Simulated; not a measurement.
# Pb2Ti2O6, r2SCAN +U: a self-consistent calculation at fixed positions

Program: an electronic-structure code (development build), plane waves with its own PAW datasets. The cell matches entry 1011028 of the Crystallography Open Database, at 1.007 times its volume per atom.

## Input

Lengths are in Å, energies in eV and positions fractional. Keys for the starting density, mixing and convergence are left out.

```yaml
crystal:
  lattice:
    - [4.00915706, 4.2206401, 0.0]
    - [4.00915706, -4.2206401, 0.0]
    - [0.0, 0.0, 3.8838709]
  atoms:
    - { symbol: Pb, position: [0.0, 0.0, 0.0] }
    - { symbol: Pb, position: [0.5, 0.5, 0.0] }
    - { symbol: Ti, position: [0.0, 0.5, 0.5] }
    - { symbol: Ti, position: [0.5, 0.0, 0.5] }
    - { symbol: O, position: [0.0, 0.5, 0.0] }
    - { symbol: O, position: [0.5, 0.0, 0.0] }
    - { symbol: O, position: [0.25, 0.25, 0.5] }
    - { symbol: O, position: [0.75, 0.75, 0.5] }
    - { symbol: O, position: [0.25, 0.75, 0.5] }
    - { symbol: O, position: [0.75, 0.25, 0.5] }
kpoints:
  mp_grid: { grid: [3, 3, 5], shift: [0.0, 0.0, 0.0] }
magnetization:
  spin_polarized: false
scf:
  occupations: { method: tetrahedron }
hamiltonian:
  pseudopotentials: { kind: paw }
  xc: r2scan
  hubbard:
    projectors: all-electron-ortho-atomic
    sites: [{ species: Ti, l: d, u_eff: 5.41 }]
basis:
  ecutwfc: 500
```

## Result

- Free energy: -32262.2683 eV per cell, -3226.2268 eV per atom (its zero depends on the PAW datasets)
- Valence electrons: 88
- k-points at the start of the run: 12
- Spin: not polarised

Electrons near each atom are the smooth valence density's integral over a sphere (radii in Å: Pb 1.40, Ti 1.40, O 0.95). The spheres may overlap, only waves up to 11 Å⁻¹ are summed, and the values aren't ionic charges.

| Atom | Electrons |
|---|---|
| Pb 1 | 11.73 |
| Pb 2 | 11.73 |
| Ti 3 | 11.37 |
| Ti 4 | 11.37 |
| O 5 | 5.76 |
| O 6 | 5.76 |
| O 7 | 5.67 |
| O 8 | 5.67 |
| O 9 | 5.72 |
| O 10 | 5.72 |

Eigenvalues of the Hubbard occupation matrices (for one spin):

- Ti 3 3d: 0.12 0.14 0.15 0.26 0.29
- Ti 4 3d: 0.12 0.14 0.15 0.26 0.29

Long-wave Fourier components of the smooth valence density, as the integral over the cell of the density times exp(-iG·r), in electrons:

| h k l | d, Å | Re | Im |
|---|---|---|---|
| 1 -1 0 | 4.221 | -8.53 | 0.00 |
| 1 1 0 | 4.009 | -8.50 | 0.00 |
| 0 0 1 | 3.884 | -8.47 | 0.00 |
| 0 2 0 | 2.907 | 19.1 | 0.00 |
| 2 0 0 | 2.907 | 19.1 | 0.00 |
| 1 -1 1 | 2.858 | 18.8 | 0.00 |
| 1 -1 -1 | 2.858 | 18.8 | 0.00 |
| 1 1 1 | 2.790 | 18.3 | 0.00 |
| 1 1 -1 | 2.790 | 18.3 | 0.00 |
| 0 2 1 | 2.327 | 21.9 | 0.00 |
| 0 2 -1 | 2.327 | 21.9 | 0.00 |
| 2 0 1 | 2.327 | 21.9 | 0.00 |
| 2 0 -1 | 2.327 | 21.9 | 0.00 |
| 2 -2 0 | 2.110 | 39.3 | 0.00 |

This state isn't known to be the ground state.
